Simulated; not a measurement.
# NiCl2, r2SCANh: a self-consistent calculation at fixed positions

Program: an electronic-structure code (development build), plane waves with its own PAW datasets. The cell is strained, with displaced atoms. It was generated, and needn't be a real material.

## Input

Lengths are in Å, energies in eV and positions fractional. Keys for the starting density, mixing and convergence are left out.

```yaml
crystal:
  lattice:
    - [3.539371, -0.120785, 0.083466]
    - [-1.874288, 2.965825, -0.031328]
    - [0.205861, -1.917357, 6.083393]
  atoms:
    - { symbol: Ni, position: [0.070611, 0.992983, 0.990639], spin: 2.0 }
    - { symbol: Cl, position: [0.218054, 0.471997, 0.71133] }
    - { symbol: Cl, position: [0.615034, 0.457643, 0.28155] }
kpoints:
  mp_grid: { grid: [4, 4, 2], shift: [0, 0, 0] }
magnetization:
  spin_polarized: true
scf:
  occupations: { method: fermi_dirac }
hamiltonian:
  pseudopotentials: { kind: paw }
  xc: r2scanh
basis:
  ecutwfc: 500
```

## Result

The hybrid ran on the mesh above. Its free energy and density were then corrected to a 6×6×3 mesh, by adding the change that an r2SCAN run showed between the two meshes.

- Free energy: -8013.2724 eV per cell, -2671.0908 eV per atom (its zero depends on the PAW datasets)
- Valence electrons: 32
- k-points at the start of the run: 20
- Spin: collinear
- Total spin moment of the cell: about 2.0 μB

Electrons near each atom are the smooth valence density's integral over a sphere (radii in Å: Ni 1.38, Cl 1.28). The spheres may overlap, only waves up to 11 Å⁻¹ are summed, and the values aren't ionic charges. The spin moments are the program's own, from other spheres that don't overlap.

| Atom | Electrons | Spin moment, μB |
|---|---|---|
| Ni 1 | 16.90 | 1.67 |
| Cl 2 | 6.18 | 0.13 |
| Cl 3 | 6.21 | 0.11 |

Long-wave Fourier components of the smooth valence density, as its integral over the cell times exp(-iG·r), in electrons:

| h k l | d, Å | Re | Im |
|---|---|---|---|
| 0 0 1 | 6.085 | 13.8 | 0.89 |
| 1 -1 0 | 3.052 | 13.7 | -5.76 |
| 0 0 2 | 3.043 | 6.81 | 1.30 |
| 1 -1 1 | 2.980 | 5.60 | -7.83 |
| 1 0 0 | 2.908 | 10.0 | -6.77 |
| 0 1 -1 | 2.860 | 14.7 | 0.13 |
| 0 1 0 | 2.771 | 6.90 | -0.80 |
| 1 0 -1 | 2.752 | 6.65 | -8.81 |
| 1 -1 -1 | 2.530 | 14.9 | -5.15 |
| 1 0 1 | 2.513 | 15.6 | -1.98 |
| 0 1 -2 | 2.438 | 16.2 | -0.14 |
| 1 -1 2 | 2.413 | 11.7 | -4.16 |
| 0 1 1 | 2.281 | 12.1 | 1.33 |
| 1 0 -2 | 2.236 | 11.9 | -4.91 |

This state isn't known to be the ground state.
